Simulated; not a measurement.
# Pr6In2N2Si, a composed functional: a self-consistent calculation at fixed positions

Program: an electronic-structure code (development build), plane waves with its own PAW datasets. The cell is a crystal's, with a point defect. It was generated, and needn't be a real material.

## Input

Lengths are in Å, energies in eV and positions fractional. Keys for the starting density, mixing and convergence are left out.

```yaml
crystal:
  lattice:
    - [5.051232, -0.031146, -5.277069]
    - [0.043835, 5.167269, 0.07498]
    - [5.060868, 0.118815, 5.286705]
  atoms:
    - { symbol: Pr, position: [0.248104, 0.515444, 0.235988] }
    - { symbol: Pr, position: [0.743994, 0.474718, 0.764745] }
    - { symbol: Pr, position: [0.248114, 0.500892, 0.749684] }
    - { symbol: Pr, position: [0.755095, 0.492414, 0.247977] }
    - { symbol: Pr, position: [0.996517, 0.989502, 0.483671] }
    - { symbol: Pr, position: [0.501781, 0.004692, 0.014522] }
    - { symbol: In, position: [0.001737, 0.007977, 0.998952] }
    - { symbol: In, position: [0.513673, 0.994135, 0.503058] }
    - { symbol: "N", position: [0.004776, 0.50235, 0.507849] }
    - { symbol: "N", position: [0.496367, 0.489628, 0.007113] }
    - { symbol: Si, position: [0.762978, 0.964616, 0.803134] }
kpoints:
  mp_grid: { grid: [3, 4, 3], shift: [0.5, 0.0, 0.0] }
magnetization:
  spin_polarized: false
scf:
  occupations: { method: fermi_dirac }
  lower_state_search: "off"
hamiltonian:
  pseudopotentials: { kind: paw }
  xc:
    exchange: { pbe: { weight: 1.0, kappa: 0.663, mu: 0.109 } }
    correlation: lyp
basis:
  ecutwfc: 420
```

## Result

- Free energy: -53210.5283 eV per cell, -4837.3208 eV per atom (its zero depends on the PAW datasets)
- Energy extrapolated to zero smearing: -53209.3033 eV per cell
- Valence electrons: 118
- k-points at the start of the run: 19
- Spin: not polarised

Electrons near each atom are the smooth valence density's integral over a sphere (radii in Å: Pr 1.40, In 1.40, N 1.02, Si 1.40). The spheres may overlap, only waves up to 11 Å⁻¹ are summed, and the values aren't ionic charges.

| Atom | Electrons |
|---|---|
| Pr 1 | 10.42 |
| Pr 2 | 10.62 |
| Pr 3 | 10.43 |
| Pr 4 | 10.44 |
| Pr 5 | 10.45 |
| Pr 6 | 10.57 |
| In 7 | 11.70 |
| In 8 | 11.47 |
| N 9 | 4.69 |
| N 10 | 4.72 |
| Si 11 | 4.03 |

Long-wave Fourier components of the smooth valence density, as its integral over the cell times exp(-iG·r), in electrons:

| h k l | d, Å | Re | Im |
|---|---|---|---|
| 0 0 1 | 7.309 | 3.24 | 1.37 |
| 1 0 0 | 7.298 | 0.47 | 4.37 |
| 1 0 -1 | 5.280 | -4.03 | 0.29 |
| 0 1 0 | 5.165 | -3.73 | -0.39 |
| 1 0 1 | 5.056 | -8.92 | -0.30 |
| 0 1 1 | 4.284 | 0.41 | -1.11 |
| 1 -1 0 | 4.231 | -2.01 | 3.10 |
| 1 1 0 | 4.201 | 1.97 | 3.81 |
| 0 1 -1 | 4.155 | -1.98 | -2.56 |
| 1 -1 -1 | 3.746 | 13.3 | -0.64 |
| 0 0 2 | 3.654 | 9.96 | 0.24 |
| 2 0 0 | 3.649 | 9.52 | -1.80 |
| 1 1 1 | 3.644 | 9.73 | -0.89 |
| 1 1 -1 | 3.640 | 13.3 | -0.47 |

This state isn't known to be the ground state.
